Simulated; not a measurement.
# Cl4S4Pb6, r2SCAN: a self-consistent calculation at fixed positions

Program: an electronic-structure code (development build), plane waves with its own PAW datasets. The cell is a known structure type with other elements put in, then strained and with its atoms displaced. It was generated, and needn't be a real material.

## Input

Lengths are in Å, energies in eV and positions fractional. Keys for the starting density, mixing and convergence are left out.

```yaml
crystal:
  lattice:
    - [-4.590353, 4.578201, 4.659161]
    - [4.614031, -4.564118, 4.668756]
    - [4.748402, 4.722167, -4.645077]
  atoms:
    - { symbol: Cl, position: [0.080889, 0.061939, 0.059637] }
    - { symbol: Cl, position: [0.530735, 0.00626, 0.458433] }
    - { symbol: Cl, position: [0.44852, 0.472543, 0.966662] }
    - { symbol: Cl, position: [0.994605, 0.416956, 0.478796] }
    - { symbol: S, position: [0.522763, 0.522998, 0.528155] }
    - { symbol: S, position: [0.460868, 0.989111, 0.955229] }
    - { symbol: S, position: [0.955451, 0.533162, 0.028359] }
    - { symbol: S, position: [0.989415, 0.947395, 0.490039] }
    - { symbol: Pb, position: [0.254081, 0.565597, 0.273268] }
    - { symbol: Pb, position: [0.781622, 0.95982, 0.220556] }
    - { symbol: Pb, position: [0.311355, 0.30247, 0.586349] }
    - { symbol: Pb, position: [0.213323, 0.79312, 0.992676] }
    - { symbol: Pb, position: [0.549579, 0.358292, 0.254112] }
    - { symbol: Pb, position: [0.952294, 0.172492, 0.765377] }
kpoints:
  mp_grid: { grid: [3, 3, 3], shift: [0.0, 0.0, 0.5] }
magnetization:
  spin_polarized: false
scf:
  occupations: { method: fermi_dirac }
  lower_state_search: "off"
hamiltonian:
  pseudopotentials: { kind: paw }
  xc: r2scan
basis:
  ecutwfc: 500
```

## Result

- Free energy: -79485.8353 eV per cell, -5677.5597 eV per atom (its zero depends on the PAW datasets)
- Energy extrapolated to zero smearing: -79485.7892 eV per cell
- Valence electrons: 136
- k-points at the start of the run: 14
- Spin: not polarised

Electrons near each atom are the smooth valence density's integral over a sphere (radii in Å: Cl 1.28, S 1.32, Pb 1.40). The spheres may overlap, only waves up to 11 Å⁻¹ are summed, and the values aren't ionic charges.

| Atom | Electrons |
|---|---|
| Cl 1 | 6.25 |
| Cl 2 | 6.18 |
| Cl 3 | 6.25 |
| Cl 4 | 6.17 |
| S 5 | 5.67 |
| S 6 | 5.43 |
| S 7 | 5.38 |
| S 8 | 5.49 |
| Pb 9 | 12.04 |
| Pb 10 | 12.01 |
| Pb 11 | 12.10 |
| Pb 12 | 12.14 |
| Pb 13 | 12.05 |
| Pb 14 | 11.89 |

Long-wave Fourier components of the smooth valence density, as the integral over the cell of the density times exp(-iG·r), in electrons:

| h k l | d, Å | Re | Im |
|---|---|---|---|
| 0 0 1 | 6.710 | 2.54 | -19.1 |
| 0 1 0 | 6.623 | -1.65 | -14.6 |
| 1 0 0 | 6.594 | -0.04 | -17.8 |
| 1 0 -1 | 6.590 | 1.13 | -17.2 |
| 0 1 -1 | 6.575 | -3.31 | 11.6 |
| 1 -1 0 | 6.486 | 9.55 | 15.0 |
| 1 -1 -1 | 4.679 | -12.9 | -11.3 |
| 1 1 -1 | 4.664 | -10.3 | -1.40 |
| 1 -1 1 | 4.648 | -14.0 | -3.97 |
| 0 1 1 | 3.867 | 17.7 | 20.9 |
| 1 0 1 | 3.852 | 10.6 | 6.31 |
| 1 0 -2 | 3.850 | 1.03 | -15.8 |
| 1 1 0 | 3.840 | 18.0 | 17.8 |
| 0 1 -2 | 3.838 | 8.20 | 13.2 |

This state isn't known to be the ground state.
